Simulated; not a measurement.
# Ba4W2Ni2O12, r2SCAN +U: a self-consistent calculation at fixed positions

Program: an electronic-structure code (development build), plane waves with its own PAW datasets. The cell is strained, with displaced atoms. It was generated, and needn't be a real material.

## Input

Lengths are in Å, energies in eV and positions fractional. Keys for the starting density, mixing and convergence are left out.

```yaml
crystal:
  lattice:
    - [-4.065271, 0.008712, 4.02047]
    - [4.038226, -0.005773, 3.993425]
    - [-0.014486, 8.115906, 0.002939]
  atoms:
    - { symbol: Ba, position: [0.989507, 0.508522, 0.249289] }
    - { symbol: Ba, position: [0.510807, 0.995517, 0.740521] }
    - { symbol: Ba, position: [0.00605, 0.497442, 0.752019] }
    - { symbol: Ba, position: [0.495644, 0.996246, 0.256579] }
    - { symbol: W, position: [0.004104, 0.995201, 0.00077], spin: 1.0 }
    - { symbol: W, position: [0.504631, 0.509053, 0.503156], spin: -1.0 }
    - { symbol: Ni, position: [0.991512, 0.002995, 0.496026], spin: 2.0 }
    - { symbol: Ni, position: [0.496795, 0.502325, 0.999409], spin: -2.0 }
    - { symbol: O, position: [0.256091, 0.749576, 0.498227] }
    - { symbol: O, position: [0.744984, 0.245118, 0.999544] }
    - { symbol: O, position: [0.001374, 0.001793, 0.244068] }
    - { symbol: O, position: [0.502728, 0.498463, 0.745916] }
    - { symbol: O, position: [0.256688, 0.748743, 0.0078] }
    - { symbol: O, position: [0.752801, 0.258308, 0.503807] }
    - { symbol: O, position: [0.004834, 0.00875, 0.75833] }
    - { symbol: O, position: [0.500141, 0.502507, 0.248664] }
    - { symbol: O, position: [0.245206, 0.261165, 0.005181] }
    - { symbol: O, position: [0.742638, 0.743269, 0.498398] }
    - { symbol: O, position: [0.24522, 0.257816, 0.498468] }
    - { symbol: O, position: [0.754178, 0.745267, 0.999284] }
kpoints:
  mp_grid: { grid: [3, 3, 3], shift: [0.0, 0.5, 0.5] }
magnetization:
  spin_polarized: true
scf:
  occupations: { method: fermi_dirac, width: 0.0438 }
hamiltonian:
  pseudopotentials: { kind: paw }
  xc: r2scan
  hubbard:
    projectors: all-electron-ortho-atomic
    sites:
      - { species: Ni, l: d, u_eff: 4.91 }
      - { species: W, l: d, u_eff: 1.21 }
basis:
  ecutwfc: 500
```

## Result

- Free energy: -63181.3012 eV per cell, -3159.0651 eV per atom (its zero depends on the PAW datasets)
- Energy extrapolated to zero smearing: -63181.3012 eV per cell
- Valence electrons: 176
- k-points at the start of the run: 14
- Spin: collinear
- Total spin moment of the cell: about 0.0 μB

Electrons near each atom are the smooth valence density's integral over a sphere (radii in Å: Ba 1.40, W 1.40, Ni 1.38, O 0.95). The spheres may overlap, only waves up to 11 Å⁻¹ are summed, and the values aren't ionic charges. The spin moments are the program's own, from other spheres that don't overlap.

| Atom | Electrons | Spin moment, μB |
|---|---|---|
| Ba 1 | 7.41 | 0.00 |
| Ba 2 | 7.41 | 0.00 |
| Ba 3 | 7.41 | 0.00 |
| Ba 4 | 7.41 | 0.00 |
| W 5 | 12.76 | -0.01 |
| W 6 | 12.91 | 0.01 |
| Ni 7 | 17.58 | 1.75 |
| Ni 8 | 17.83 | -1.73 |
| O 9 | 5.75 | 0.03 |
| O 10 | 5.71 | -0.03 |
| O 11 | 5.76 | 0.03 |
| O 12 | 5.75 | -0.03 |
| O 13 | 5.74 | -0.03 |
| O 14 | 5.75 | 0.03 |
| O 15 | 5.75 | 0.03 |
| O 16 | 5.72 | -0.03 |
| O 17 | 5.73 | -0.03 |
| O 18 | 5.81 | 0.03 |
| O 19 | 5.73 | 0.03 |
| O 20 | 5.74 | -0.03 |

Long-wave Fourier components of the smooth valence density, as its integral over the cell times exp(-iG·r), in electrons:

| h k l | d, Å | Re | Im |
|---|---|---|---|
| 0 0 1 | 8.116 | -0.22 | -0.71 |
| 1 0 0 | 5.717 | -0.35 | 0.91 |
| 0 1 0 | 5.679 | -1.30 | 1.11 |
| 1 0 1 | 4.681 | -10.1 | -2.28 |
| 1 0 -1 | 4.667 | -9.00 | -1.02 |
| 0 1 -1 | 4.657 | -11.8 | 0.92 |
| 0 1 1 | 4.649 | -9.77 | -0.43 |
| 0 0 2 | 4.058 | 48.1 | -0.60 |
| 1 -1 0 | 4.052 | 48.0 | 2.53 |
| 1 1 0 | 4.007 | 47.9 | -1.41 |
| 1 -1 1 | 3.630 | -0.35 | -1.52 |
| 1 -1 -1 | 3.620 | 1.87 | -0.98 |
| 1 1 1 | 3.594 | 0.51 | 1.39 |
| 1 1 -1 | 3.592 | 1.04 | 1.66 |

This state isn't known to be the ground state.
